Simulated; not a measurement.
# Ca2Mn2Bi4, PBE: a self-consistent calculation at fixed positions

Program: an electronic-structure code (development build), plane waves with its own PAW datasets. The cell is strained, with displaced atoms. It was generated, and needn't be a real material.

## Input

Lengths are in Å, energies in eV and positions fractional. Keys for the starting density, mixing and convergence are left out.

```yaml
crystal:
  lattice:
    - [4.419848, -0.006212, 0.047395]
    - [-0.006212, 4.26657, -0.092839]
    - [0.116696, -0.22859, 11.125318]
  atoms:
    - { symbol: Ca, position: [0.010149, 0.497161, 0.731271] }
    - { symbol: Ca, position: [0.463925, 0.968228, 0.268068] }
    - { symbol: Mn, position: [0.009673, 0.014142, 0.994883] }
    - { symbol: Mn, position: [0.524675, 0.503848, 0.9959] }
    - { symbol: Bi, position: [0.00976, 0.012564, 0.492868] }
    - { symbol: Bi, position: [0.519523, 0.46078, 0.50793] }
    - { symbol: Bi, position: [0.025861, 0.517554, 0.166566] }
    - { symbol: Bi, position: [0.466497, 0.007697, 0.841798] }
kpoints:
  mp_grid: { grid: [4, 4, 2], shift: [0.0, 0.0, 0.5] }
magnetization:
  spin_polarized: false
scf:
  occupations: { method: fermi_dirac }
  lower_state_search: "off"
hamiltonian:
  pseudopotentials: { kind: paw }
  xc: pbe
basis:
  ecutwfc: 420
```

## Result

- Free energy: -61016.7936 eV per cell, -7627.0992 eV per atom (its zero depends on the PAW datasets)
- Energy extrapolated to zero smearing: -61016.6088 eV per cell
- Valence electrons: 110
- k-points at the start of the run: 16
- Spin: not polarised

Electrons near each atom are the smooth valence density's integral over a sphere (radii in Å: Ca 1.40, Mn 1.40, Bi 1.40). The spheres may overlap, only waves up to 11 Å⁻¹ are summed, and the values aren't ionic charges.

| Atom | Electrons |
|---|---|
| Ca 1 | 8.44 |
| Ca 2 | 8.47 |
| Mn 3 | 14.19 |
| Mn 4 | 14.17 |
| Bi 5 | 12.98 |
| Bi 6 | 12.97 |
| Bi 7 | 12.96 |
| Bi 8 | 13.03 |

Long-wave Fourier components of the smooth valence density, as its integral over the cell times exp(-iG·r), in electrons:

| h k l | d, Å | Re | Im |
|---|---|---|---|
| 0 0 1 | 11.116 | 13.4 | 0.52 |
| 0 0 2 | 5.558 | 24.2 | 1.93 |
| 1 0 0 | 4.419 | 0.45 | -4.33 |
| 0 1 0 | 4.264 | 0.16 | -2.29 |
| 1 0 1 | 4.137 | -1.29 | -6.02 |
| 1 0 -1 | 4.077 | 0.50 | 3.37 |
| 0 1 -1 | 4.038 | -2.81 | -0.31 |
| 0 1 1 | 3.926 | 3.15 | 5.55 |
| 0 0 3 | 3.705 | -10.5 | 3.72 |
| 1 0 2 | 3.495 | -0.03 | -12.1 |
| 0 1 -2 | 3.454 | 0.27 | -25.8 |
| 1 0 -2 | 3.424 | -1.62 | 21.5 |
| 0 1 2 | 3.316 | 1.93 | 15.0 |
| 1 -1 0 | 3.072 | 9.35 | -5.23 |

This state isn't known to be the ground state.
